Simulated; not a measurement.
# SnTiPt, PBE with spin-orbit coupling: a self-consistent calculation at fixed positions

Program: an electronic-structure code (development build), plane waves with its own PAW datasets. The cell matches entry 1522660 of the Crystallography Open Database, at 0.982 times its volume per atom.

## Input

Lengths are in Å, energies in eV and positions fractional. Keys for the starting density, mixing and convergence are left out.

```yaml
crystal:
  lattice:
    - [0.0, 3.061737, 3.061737]
    - [3.061737, 0.0, 3.061737]
    - [3.061737, 3.061737, 0.0]
  atoms:
    - { symbol: Sn, position: [0.5, 0.5, 0.5] }
    - { symbol: Ti, position: [0.0, 0.0, 0.0] }
    - { symbol: Pt, position: [0.25, 0.25, 0.25] }
kpoints:
  mp_grid: { grid: [5, 5, 5], shift: [0.0, 0.0, 0.0] }
magnetization:
  noncollinear: true
  spin_orbit: true
scf:
  occupations: { method: fermi_dirac }
hamiltonian:
  pseudopotentials: { kind: paw_fr }
  xc: pbe
basis:
  ecutwfc: 420
```

## Result

- Free energy: -21086.1194 eV per cell, -7028.7065 eV per atom (its zero depends on the PAW datasets)
- Energy extrapolated to zero smearing: -21086.1179 eV per cell
- Valence electrons: 44
- k-points at the start of the run: 10
- Spin: spinor wavefunctions, with every site's spin moment under 0.01 μB

Electrons near each atom are the smooth valence density's integral over a sphere (radii in Å: Sn 1.40, Ti 1.40, Pt 1.40). The spheres may overlap, only waves up to 11 Å⁻¹ are summed, and the values aren't ionic charges.

| Atom | Electrons |
|---|---|
| Sn 1 | 12.55 |
| Ti 2 | 10.92 |
| Pt 3 | 17.33 |

Long-wave Fourier components of the smooth valence density, as the integral over the cell of the density times exp(-iG·r), in electrons:

| h k l | d, Å | Re | Im |
|---|---|---|---|
| 1 1 1 | 3.535 | -1.11 | 12.4 |
| 0 1 0 | 3.535 | -1.11 | -12.4 |
| 1 0 0 | 3.535 | -1.11 | -12.4 |
| 0 0 1 | 3.535 | -1.11 | -12.4 |
| 0 1 1 | 3.062 | 4.62 | 0.00 |
| 1 0 1 | 3.062 | 4.62 | 0.00 |
| 1 1 0 | 3.062 | 4.62 | 0.00 |
| 0 1 -1 | 2.165 | 18.2 | 0.00 |
| 1 0 -1 | 2.165 | 18.2 | 0.00 |
| 1 1 2 | 2.165 | 18.2 | 0.00 |
| 1 2 1 | 2.165 | 18.2 | 0.00 |
| 1 -1 0 | 2.165 | 18.2 | 0.00 |
| 2 1 1 | 2.165 | 18.2 | 0.00 |
| 0 2 1 | 1.846 | -0.33 | 5.32 |

This state isn't known to be the ground state.
